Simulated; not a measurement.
# LuGa3H, a composed functional: a self-consistent calculation at fixed positions

Program: an electronic-structure code (development build), plane waves with its own PAW datasets. The cell is a crystal's, with a point defect. It was generated, and needn't be a real material.

## Input

Lengths are in Å, energies in eV and positions fractional. Keys for the starting density, mixing and convergence are left out.

```yaml
crystal:
  lattice:
    - [4.175309, -0.03366, -0.012462]
    - [-0.03366, 4.215576, -0.001514]
    - [-0.012462, -0.001514, 4.249688]
  atoms:
    - { symbol: Lu, position: [0.999289, 0.992318, 0.996268] }
    - { symbol: Ga, position: [0.002371, 0.503038, 0.493433] }
    - { symbol: Ga, position: [0.496392, 0.001859, 0.503166] }
    - { symbol: Ga, position: [0.505268, 0.500242, 0.003846] }
    - { symbol: H, position: [0.400427, 0.486022, 0.580414] }
kpoints:
  mp_grid: { grid: [4, 4, 4], shift: [0.5, 0.5, 0.5] }
magnetization:
  spin_polarized: false
scf:
  occupations: { method: fermi_dirac }
  lower_state_search: "off"
hamiltonian:
  pseudopotentials: { kind: paw }
  xc: { exchange: { pbe: 0.75, b88: 0.25 }, correlation: lyp }
basis:
  ecutwfc: 420
```

## Result

- Free energy: -26102.0851 eV per cell, -5220.4170 eV per atom (its zero depends on the PAW datasets)
- Energy extrapolated to zero smearing: -26102.0518 eV per cell
- Valence electrons: 65
- k-points at the start of the run: 32
- Spin: not polarised

Electrons near each atom are the smooth valence density's integral over a sphere (radii in Å: Lu 1.40, Ga 1.40, H 0.66). The spheres may overlap, only waves up to 11 Å⁻¹ are summed, and the values aren't ionic charges.

| Atom | Electrons |
|---|---|
| Lu 1 | 22.98 |
| Ga 2 | 12.16 |
| Ga 3 | 12.05 |
| Ga 4 | 12.11 |
| H 5 | 0.71 |

Long-wave Fourier components of the smooth valence density, as the integral over the cell of the density times exp(-iG·r), in electrons:

| h k l | d, Å | Re | Im |
|---|---|---|---|
| 0 0 1 | 4.250 | 8.95 | 0.36 |
| 0 1 0 | 4.215 | 8.79 | 1.01 |
| 1 0 0 | 4.175 | 8.93 | -0.40 |
| 0 1 -1 | 2.994 | 8.60 | -0.02 |
| 0 1 1 | 2.991 | 8.62 | 1.68 |
| 1 -1 0 | 2.990 | 8.59 | -1.05 |
| 1 0 -1 | 2.987 | 8.33 | 1.31 |
| 1 0 1 | 2.969 | 8.62 | 0.86 |
| 1 1 0 | 2.943 | 8.42 | 1.24 |
| 1 -1 -1 | 2.450 | 38.7 | -1.46 |
| 1 -1 1 | 2.441 | 38.4 | -0.29 |
| 1 1 -1 | 2.425 | 38.5 | -0.59 |
| 1 1 1 | 2.414 | 38.0 | 0.51 |
| 0 0 2 | 2.125 | 35.3 | 0.11 |

This state isn't known to be the ground state.
